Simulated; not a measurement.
# Na3AlTe6, r2SCAN with spin-orbit coupling: a self-consistent calculation at fixed positions

Program: an electronic-structure code (development build), plane waves with its own PAW datasets. The cell is a known structure type with other elements put in, then strained and with its atoms displaced. It was generated, and needn't be a real material.

## Input

Lengths are in Å, energies in eV and positions fractional. Keys for the starting density, mixing and convergence are left out.

```yaml
crystal:
  lattice:
    - [-0.01801, 5.076618, 5.113841]
    - [5.060453, 0.000999, 5.094831]
    - [5.062164, 5.05932, -0.000712]
  atoms:
    - { symbol: Na, position: [0.998112, 0.0135, 0.985345] }
    - { symbol: Na, position: [0.253742, 0.244455, 0.24829] }
    - { symbol: Na, position: [0.74432, 0.750072, 0.746977] }
    - { symbol: Al, position: [0.50471, 0.492673, 0.501623] }
    - { symbol: Te, position: [0.275879, 0.282205, 0.713557] }
    - { symbol: Te, position: [0.716612, 0.7089, 0.285851] }
    - { symbol: Te, position: [0.714887, 0.283336, 0.285557] }
    - { symbol: Te, position: [0.285108, 0.718506, 0.717826] }
    - { symbol: Te, position: [0.283949, 0.717749, 0.280441] }
    - { symbol: Te, position: [0.713879, 0.292923, 0.711641] }
kpoints:
  mp_grid: { grid: [3, 3, 3], shift: [0.0, 0.5, 0.0] }
magnetization:
  noncollinear: true
  spin_orbit: true
scf:
  occupations: { method: fermi_dirac }
hamiltonian:
  pseudopotentials: { kind: paw_fr }
  xc: r2scan
basis:
  ecutwfc: 500
```

## Result

- Free energy: -46899.3951 eV per cell, -4689.9395 eV per atom (its zero depends on the PAW datasets)
- Energy extrapolated to zero smearing: -46899.2988 eV per cell
- Valence electrons: 126
- k-points at the start of the run: 14
- Spin: spinor wavefunctions, with every site's spin moment under 0.01 μB

Electrons near each atom are the smooth valence density's integral over a sphere (radii in Å: Na 1.40, Al 1.40, Te 1.40). The spheres may overlap, only waves up to 11 Å⁻¹ are summed, and the values aren't ionic charges.

| Atom | Electrons |
|---|---|
| Na 1 | 8.48 |
| Na 2 | 8.13 |
| Na 3 | 8.13 |
| Al 4 | 4.86 |
| Te 5 | 14.35 |
| Te 6 | 14.37 |
| Te 7 | 14.40 |
| Te 8 | 14.34 |
| Te 9 | 14.33 |
| Te 10 | 14.43 |

Long-wave Fourier components of the smooth valence density, as its integral over the cell times exp(-iG·r), in electrons:

| h k l | d, Å | Re | Im |
|---|---|---|---|
| 1 0 0 | 5.888 | -11.4 | -0.03 |
| 0 0 1 | 5.861 | -11.8 | 0.69 |
| 1 1 1 | 5.860 | -9.52 | -0.04 |
| 0 1 0 | 5.858 | -11.8 | -0.72 |
| 1 1 0 | 5.105 | 22.4 | -2.98 |
| 0 1 1 | 5.070 | 22.3 | 0.56 |
| 1 0 1 | 5.067 | 22.5 | 0.05 |
| 1 0 -1 | 3.604 | 4.38 | -1.75 |
| 2 1 1 | 3.603 | 4.00 | -1.18 |
| 1 2 1 | 3.590 | 4.15 | -1.55 |
| 1 -1 0 | 3.590 | 4.64 | -0.55 |
| 0 1 -1 | 3.590 | 4.87 | -0.42 |
| 1 1 2 | 3.579 | 4.12 | 2.81 |
| 2 1 0 | 3.082 | 8.94 | 0.59 |

This state isn't known to be the ground state.
